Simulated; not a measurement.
# GeHf, a composed functional: a self-consistent calculation at fixed positions

Program: an electronic-structure code (development build), plane waves with its own PAW datasets. The system is an isolated atom, molecule or cluster in a periodic box.

## Input

Lengths are in Å, energies in eV and positions fractional. Keys for the starting density, mixing and convergence are left out.

```yaml
crystal:
  lattice:
    - [10.640476, 0.0, 0.0]
    - [0.0, 14.5292, 0.0]
    - [0.0, 0.0, 10.991689]
  atoms:
    - { symbol: Ge, position: [0.743903, 0.722856, 0.587005] }
    - { symbol: Hf, position: [0.897309, 0.499063, 0.737915] }
kpoints:
  mp_grid: { grid: [1, 1, 1], shift: [0.0, 0.0, 0.0] }
magnetization:
  spin_polarized: false
scf:
  occupations: { method: fermi_dirac }
  lower_state_search: "off"
hamiltonian:
  pseudopotentials: { kind: paw }
  xc: { exchange: { b88: 0.76, rpbe: 0.24 }, correlation: pbesol }
basis:
  ecutwfc: 420
```

## Result

- Free energy: -20066.1747 eV per cell, -10033.0873 eV per atom (its zero depends on the PAW datasets)
- Energy extrapolated to zero smearing: -20065.8970 eV per cell
- Valence electrons: 40
- k-points at the start of the run: 1
- Spin: not polarised

Electrons near each atom are the smooth valence density's integral over a sphere (radii in Å: Ge 1.40, Hf 1.40). The spheres may overlap, only waves up to 11 Å⁻¹ are summed, and the values aren't ionic charges.

| Atom | Electrons |
|---|---|
| Ge 1 | 12.33 |
| Hf 2 | 23.58 |

Long-wave Fourier components of the smooth valence density, as its integral over the cell times exp(-iG·r), in electrons:

| h k l | d, Å | Re | Im |
|---|---|---|---|
| 0 1 0 | 14.529 | -27.6 | 13.5 |
| 0 0 1 | 10.992 | -13.5 | 31.9 |
| 1 0 0 | 10.640 | 19.3 | 28.5 |
| 0 1 1 | 8.766 | -2.90 | -36.6 |
| 0 1 -1 | 8.766 | 10.5 | 14.3 |
| 1 1 0 | 8.585 | -32.3 | -17.5 |
| 1 -1 0 | 8.585 | -6.33 | -16.3 |
| 1 0 1 | 7.645 | -22.2 | 6.53 |
| 1 0 -1 | 7.645 | 20.1 | -31.0 |
| 0 2 0 | 7.265 | 11.6 | -4.15 |
| 1 1 1 | 6.766 | 27.6 | -21.7 |
| 1 1 -1 | 6.766 | -3.41 | 28.5 |
| 1 -1 1 | 6.766 | 5.55 | -9.58 |
| 1 -1 -1 | 6.766 | -24.2 | 14.6 |

This state isn't known to be the ground state.
